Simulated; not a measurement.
# SbMgNi, HSE06: a self-consistent calculation at fixed positions

Program: an electronic-structure code (development build), plane waves with its own PAW datasets. The cell is a known structure type with other elements put in, at an estimated volume. It was generated, and needn't be a real material.

## Input

Lengths are in Å, energies in eV and positions fractional. Keys for the starting density, mixing and convergence are left out.

```yaml
crystal:
  lattice:
    - [0.0, 3.086503, 3.086503]
    - [3.086503, 0.0, 3.086503]
    - [3.086503, 3.086503, 0.0]
  atoms:
    - { symbol: Sb, position: [0.0, 0.0, 0.0] }
    - { symbol: Mg, position: [0.5, 0.5, 0.5] }
    - { symbol: Ni, position: [0.25, 0.25, 0.25], spin: 2.0 }
kpoints:
  mp_grid: { grid: [3, 3, 3], shift: [0, 0, 0] }
magnetization:
  spin_polarized: true
scf:
  occupations: { method: fermi_dirac }
hamiltonian:
  pseudopotentials: { kind: paw }
  xc: hse06
basis:
  ecutwfc: 420
```

## Result

The hybrid ran on the mesh above. Its free energy and density were then corrected to a 5×5×5 mesh, by adding the change that a PBE run showed between the two meshes.

- Free energy: -14251.9295 eV per cell, -4750.6432 eV per atom (its zero depends on the PAW datasets)
- Valence electrons: 43
- k-points at the start of the run: 4
- Spin: collinear
- Total spin moment of the cell: about -0.3 μB

Electrons near each atom are the smooth valence density's integral over a sphere (radii in Å: Sb 1.40, Mg 1.40, Ni 1.38). The spheres may overlap, only waves up to 11 Å⁻¹ are summed, and the values aren't ionic charges. The spin moments are the program's own, from other spheres that don't overlap.

| Atom | Electrons | Spin moment, μB |
|---|---|---|
| Sb 1 | 13.11 | -0.08 |
| Mg 2 | 8.94 | 0.00 |
| Ni 3 | 17.77 | -0.15 |

Long-wave Fourier components of the smooth valence density, as its integral over the cell times exp(-iG·r), in electrons:

| h k l | d, Å | Re | Im |
|---|---|---|---|
| 0 0 1 | 3.564 | 2.49 | -14.8 |
| 0 1 0 | 3.564 | 2.49 | -14.8 |
| 1 0 0 | 3.564 | 2.49 | -14.8 |
| 1 1 1 | 3.564 | 2.49 | 14.8 |
| 0 1 1 | 3.087 | 2.32 | 0.00 |
| 1 0 1 | 3.087 | 2.32 | 0.00 |
| 1 1 0 | 3.087 | 2.32 | 0.00 |
| 0 1 -1 | 2.183 | 23.7 | 0.00 |
| 1 0 -1 | 2.183 | 23.7 | 0.00 |
| 1 1 2 | 2.183 | 23.7 | 0.00 |
| 1 -1 0 | 2.183 | 23.7 | 0.00 |
| 1 2 1 | 2.183 | 23.7 | 0.00 |
| 2 1 1 | 2.183 | 23.7 | 0.00 |
| 0 1 2 | 1.861 | -0.16 | 9.84 |

This state isn't known to be the ground state.
